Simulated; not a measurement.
# O6W2, PBE with spin-orbit coupling: a self-consistent calculation at fixed positions

Program: an electronic-structure code (development build), plane waves with its own PAW datasets. The cell is strained, with displaced atoms. It was generated, and needn't be a real material.

## Input

Lengths are in Å, energies in eV and positions fractional. Keys for the starting density, mixing and convergence are left out.

```yaml
crystal:
  lattice:
    - [5.45033706, -0.01638782, -0.08248879]
    - [-0.01638782, 5.5495661, -0.01671491]
    - [-0.05558124, -0.01126256, 3.60882566]
  atoms:
    - { symbol: O, position: [0.25264859, 0.24262096, 0.46657154] }
    - { symbol: O, position: [0.73798894, 0.7438892, 0.51088056] }
    - { symbol: W, position: [0.24693554, 0.2513549, 0.92388128] }
    - { symbol: W, position: [0.75980213, 0.73972221, 0.07748143] }
    - { symbol: O, position: [0.00614467, 0.99946835, 0.98435864] }
    - { symbol: O, position: [0.49577406, 0.99070852, 0.99279767] }
    - { symbol: O, position: [0.51181399, 0.50523291, 0.97940426] }
    - { symbol: O, position: [0.99779033, 0.5024972, 0.00214194] }
kpoints:
  mp_grid: { grid: [4, 3, 5], shift: [0.5, 0.0, 0.5] }
magnetization:
  noncollinear: true
  spin_orbit: true
scf:
  occupations: { method: cold, width: 0.0174 }
hamiltonian:
  pseudopotentials: { kind: paw_fr }
  xc: pbe
basis:
  ecutwfc: 420
```

## Result

- Free energy: -24223.2943 eV per cell, -3027.9118 eV per atom (its zero depends on the PAW datasets)
- Energy extrapolated to zero smearing: -24223.2943 eV per cell
- Valence electrons: 64
- k-points at the start of the run: 30
- Spin: spinor wavefunctions, with every site's spin moment under 0.01 μB

Electrons near each atom are the smooth valence density's integral over a sphere (radii in Å: O 0.95, W 1.40). The spheres may overlap, only waves up to 11 Å⁻¹ are summed, and the values aren't ionic charges.

| Atom | Electrons |
|---|---|
| O 1 | 6.03 |
| O 2 | 6.14 |
| W 3 | 13.72 |
| W 4 | 14.22 |
| O 5 | 5.74 |
| O 6 | 5.68 |
| O 7 | 5.76 |
| O 8 | 5.78 |

Long-wave Fourier components of the smooth valence density, as its integral over the cell times exp(-iG·r), in electrons:

| h k l | d, Å | Re | Im |
|---|---|---|---|
| 0 1 0 | 5.549 | -0.71 | 0.59 |
| 1 0 0 | 5.448 | 0.32 | 0.09 |
| 1 -1 0 | 3.900 | 27.8 | -1.44 |
| 1 1 0 | 3.876 | -27.8 | -2.03 |
| 0 0 1 | 3.607 | 24.9 | 0.52 |
| 1 0 -1 | 3.051 | -4.53 | 0.57 |
| 0 1 -1 | 3.033 | -5.94 | 0.12 |
| 0 1 1 | 3.016 | 4.92 | 0.67 |
| 1 0 1 | 2.966 | 6.27 | -0.52 |
| 0 2 0 | 2.775 | -4.42 | -1.39 |
| 2 0 0 | 2.724 | -4.31 | -0.56 |
| 1 1 -1 | 2.676 | -2.97 | -1.89 |
| 1 -1 -1 | 2.671 | 3.16 | -0.97 |
| 1 -1 1 | 2.625 | 2.12 | -0.59 |

This state isn't known to be the ground state.
